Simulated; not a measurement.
# La2Ge4Si2Li, PBE: a self-consistent calculation at fixed positions

Program: an electronic-structure code (development build), plane waves with its own PAW datasets. The cell is strained, with displaced atoms. It was generated, and needn't be a real material.

## Input

Lengths are in Å, energies in eV and positions fractional. Keys for the starting density, mixing and convergence are left out.

```yaml
crystal:
  lattice:
    - [4.150051, -0.036186, -0.002929]
    - [2.166957, -10.637228, 0.142189]
    - [0.003087, 0.059601, -4.331162]
  atoms:
    - { symbol: La, position: [0.156508, 0.665653, 0.99879] }
    - { symbol: La, position: [0.822465, 0.334901, 0.006957] }
    - { symbol: Ge, position: [0.053092, 0.882255, 0.501029] }
    - { symbol: Ge, position: [0.94475, 0.111875, 0.493402] }
    - { symbol: Ge, position: [0.429119, 0.112554, 0.016711] }
    - { symbol: Ge, position: [0.560524, 0.883409, 0.992899] }
    - { symbol: Si, position: [0.266177, 0.42727, 0.491978] }
    - { symbol: Si, position: [0.725858, 0.569897, 0.50055] }
    - { symbol: Li, position: [0.993906, 0.002416, 0.004101] }
kpoints:
  mp_grid: { grid: [5, 2, 4], shift: [0.5, 0.5, 0.5] }
magnetization:
  spin_polarized: false
scf:
  occupations: { method: fermi_dirac }
  lower_state_search: "off"
hamiltonian:
  pseudopotentials: { kind: paw }
  xc: pbe
basis:
  ecutwfc: 420
```

## Result

- Free energy: -31159.7552 eV per cell, -3462.1950 eV per atom (its zero depends on the PAW datasets)
- Energy extrapolated to zero smearing: -31159.7047 eV per cell
- Valence electrons: 89
- k-points at the start of the run: 20
- Spin: not polarised

Electrons near each atom are the smooth valence density's integral over a sphere (radii in Å: La 1.40, Ge 1.40, Si 1.40, Li 1.40). The spheres may overlap, only waves up to 11 Å⁻¹ are summed, and the values aren't ionic charges.

| Atom | Electrons |
|---|---|
| La 1 | 8.27 |
| La 2 | 8.25 |
| Ge 3 | 12.91 |
| Ge 4 | 12.92 |
| Ge 5 | 12.97 |
| Ge 6 | 12.96 |
| Si 7 | 3.24 |
| Si 8 | 3.23 |
| Li 9 | 3.69 |

Long-wave Fourier components of the smooth valence density, as its integral over the cell times exp(-iG·r), in electrons:

| h k l | d, Å | Re | Im |
|---|---|---|---|
| 0 1 0 | 10.615 | 26.7 | 0.55 |
| 0 2 0 | 5.308 | 4.65 | 0.20 |
| 0 0 1 | 4.330 | 10.8 | -1.49 |
| 1 1 0 | 4.086 | 6.37 | -0.04 |
| 1 0 0 | 4.059 | 8.31 | -0.05 |
| 0 1 -1 | 4.048 | 1.48 | 0.62 |
| 0 1 1 | 3.971 | -2.02 | -0.73 |
| 1 2 0 | 3.607 | -7.32 | -0.76 |
| 1 -1 0 | 3.553 | -4.99 | -0.86 |
| 0 3 0 | 3.538 | -11.9 | -1.28 |
| 0 2 -1 | 3.401 | -2.71 | 0.13 |
| 0 2 1 | 3.311 | -5.86 | -0.27 |
| 1 3 0 | 2.994 | 2.43 | 0.06 |
| 1 1 -1 | 2.977 | -29.8 | -1.11 |

This state isn't known to be the ground state.
